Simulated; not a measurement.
# I4Tl2Ag2, a composed functional: a self-consistent calculation at fixed positions

Program: an electronic-structure code (development build), plane waves with its own PAW datasets. The cell is strained, with displaced atoms. It was generated, and needn't be a real material.

## Input

Lengths are in Å, energies in eV and positions fractional. Keys for the starting density, mixing and convergence are left out.

```yaml
crystal:
  lattice:
    - [-4.271652, 4.122451, 3.818125]
    - [4.179086, -4.231715, 3.836305]
    - [4.395979, 4.356042, -3.937089]
  atoms:
    - { symbol: I, position: [0.701554, 0.177033, 0.879176] }
    - { symbol: I, position: [0.184011, 0.319704, 0.503315] }
    - { symbol: I, position: [0.292957, 0.821874, 0.133944] }
    - { symbol: I, position: [0.825993, 0.698203, 0.50628] }
    - { symbol: Tl, position: [0.274079, 0.260676, 0.010883] }
    - { symbol: Tl, position: [0.753317, 0.739736, 0.003916] }
    - { symbol: Ag, position: [0.262724, 0.763895, 0.513449] }
    - { symbol: Ag, position: [0.763536, 0.265685, 0.49233] }
kpoints:
  mp_grid: { grid: [2, 2, 2], shift: [0, 0, 0] }
magnetization:
  spin_polarized: false
scf:
  occupations: { method: methfessel_paxton, width: 0.0525 }
hamiltonian:
  pseudopotentials: { kind: paw }
  xc:
    exchange: pbe
    correlation: pbe
    exx: { coeff: 0.484, omega: 0.158 }
basis:
  ecutwfc: 420
```

## Result

The hybrid ran on the mesh above. Its free energy and density were then corrected to a 3×3×3 mesh, by adding the change that a PBE run showed between the two meshes.

- Free energy: -68188.6690 eV per cell, -8523.5836 eV per atom (its zero depends on the PAW datasets)
- Valence electrons: 132
- k-points at the start of the run: 8
- Spin: not polarised

Electrons near each atom are the smooth valence density's integral over a sphere (radii in Å: I 1.40, Tl 1.40, Ag 1.40). The spheres may overlap, only waves up to 11 Å⁻¹ are summed, and the values aren't ionic charges.

| Atom | Electrons |
|---|---|
| I 1 | 15.11 |
| I 2 | 15.13 |
| I 3 | 15.11 |
| I 4 | 15.12 |
| Tl 5 | 11.10 |
| Tl 6 | 11.11 |
| Ag 7 | 17.93 |
| Ag 8 | 17.91 |

Long-wave Fourier components of the smooth valence density, as its integral over the cell times exp(-iG·r), in electrons:

| h k l | d, Å | Re | Im |
|---|---|---|---|
| 0 0 1 | 6.114 | -21.4 | -0.34 |
| 1 -1 0 | 5.941 | -21.7 | -2.05 |
| 1 0 -1 | 5.774 | -1.29 | 1.06 |
| 0 1 -1 | 5.759 | 2.73 | -0.96 |
| 0 1 0 | 5.643 | 0.39 | 0.67 |
| 1 0 0 | 5.601 | 2.99 | -0.43 |
| 1 -1 -1 | 4.285 | 16.7 | -1.59 |
| 1 -1 1 | 4.237 | 10.6 | -1.96 |
| 1 1 -1 | 3.825 | 2.68 | 5.38 |
| 1 0 -2 | 3.500 | 34.9 | 2.30 |
| 0 1 -2 | 3.483 | -33.8 | -1.62 |
| 0 1 1 | 3.407 | 26.4 | -1.26 |
| 2 -1 -1 | 3.400 | -34.2 | -1.54 |
| 1 -2 1 | 3.391 | 22.1 | 0.86 |

This state isn't known to be the ground state.
